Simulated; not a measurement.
# Sb4Co4S4, LDA: a self-consistent calculation at fixed positions

Program: an electronic-structure code (development build), plane waves with its own PAW datasets. The cell is a crystal's, with a point defect. It was generated, and needn't be a real material.

## Input

Lengths are in Å, energies in eV and positions fractional. Keys for the starting density, mixing and convergence are left out.

```yaml
crystal:
  lattice:
    - [4.912106, -0.149329, 0.066844]
    - [-0.17933, 6.040688, -0.024382]
    - [0.098984, -0.030065, 7.20869]
  atoms:
    - { symbol: Sb, position: [0.258046, 0.000685, 0.983033] }
    - { symbol: Co, position: [0.291949, 0.018089, 0.511458] }
    - { symbol: Co, position: [0.727369, 0.509548, 0.232761] }
    - { symbol: Co, position: [0.738456, 0.51921, 0.734232] }
    - { symbol: Sb, position: [0.042078, 0.372479, 0.983355] }
    - { symbol: Co, position: [0.070764, 0.398543, 0.496807] }
    - { symbol: Sb, position: [0.968511, 0.904171, 0.259186] }
    - { symbol: Sb, position: [0.961219, 0.886453, 0.765464] }
    - { symbol: S, position: [0.462836, 0.667166, 0.004612] }
    - { symbol: S, position: [0.460769, 0.655389, 0.533913] }
    - { symbol: S, position: [0.539164, 0.152759, 0.264784] }
    - { symbol: S, position: [0.538688, 0.127493, 0.779632] }
kpoints:
  mp_grid: { grid: [4, 3, 3], shift: [0.5, 0.0, 0.0] }
magnetization:
  spin_polarized: false
scf:
  occupations: { method: fermi_dirac, width: 0.0267 }
  lower_state_search: "off"
hamiltonian:
  pseudopotentials: { kind: paw }
  xc: lda
total_charge: -2
basis:
  ecutwfc: 420
```

## Result

- Free energy: -49039.9453 eV per cell, -4086.6621 eV per atom (its zero depends on the PAW datasets)
- Energy extrapolated to zero smearing: -49039.9285 eV per cell
- Valence electrons: 154
- k-points at the start of the run: 18
- Spin: not polarised

Electrons near each atom are the smooth valence density's integral over a sphere (radii in Å: Sb 1.40, Co 1.39, S 1.32). The spheres may overlap, only waves up to 11 Å⁻¹ are summed, and the values aren't ionic charges.

| Atom | Electrons |
|---|---|
| Sb 1 | 14.40 |
| Co 2 | 17.06 |
| Co 3 | 16.84 |
| Co 4 | 17.02 |
| Sb 5 | 13.44 |
| Co 6 | 16.37 |
| Sb 7 | 13.44 |
| Sb 8 | 13.73 |
| S 9 | 5.57 |
| S 10 | 5.39 |
| S 11 | 5.48 |
| S 12 | 5.78 |

Long-wave Fourier components of the smooth valence density, as its integral over the cell times exp(-iG·r), in electrons:

| h k l | d, Å | Re | Im |
|---|---|---|---|
| 0 0 1 | 7.207 | -4.20 | 4.48 |
| 0 1 0 | 6.032 | -3.13 | -1.06 |
| 1 0 0 | 4.904 | 23.8 | -0.85 |
| 0 1 -1 | 4.642 | 3.53 | 1.44 |
| 0 1 1 | 4.610 | -0.84 | 3.39 |
| 1 0 1 | 4.106 | 2.59 | 7.44 |
| 1 0 -1 | 4.005 | -1.35 | 5.94 |
| 1 -1 0 | 3.922 | 6.94 | -37.1 |
| 1 1 0 | 3.699 | -12.6 | -41.6 |
| 0 0 2 | 3.603 | 0.12 | 0.51 |
| 1 -1 1 | 3.483 | 4.03 | -1.08 |
| 1 -1 -1 | 3.408 | 2.06 | 0.88 |
| 1 1 1 | 3.312 | 11.2 | -3.28 |
| 1 1 -1 | 3.269 | 7.05 | 4.59 |

This state isn't known to be the ground state.
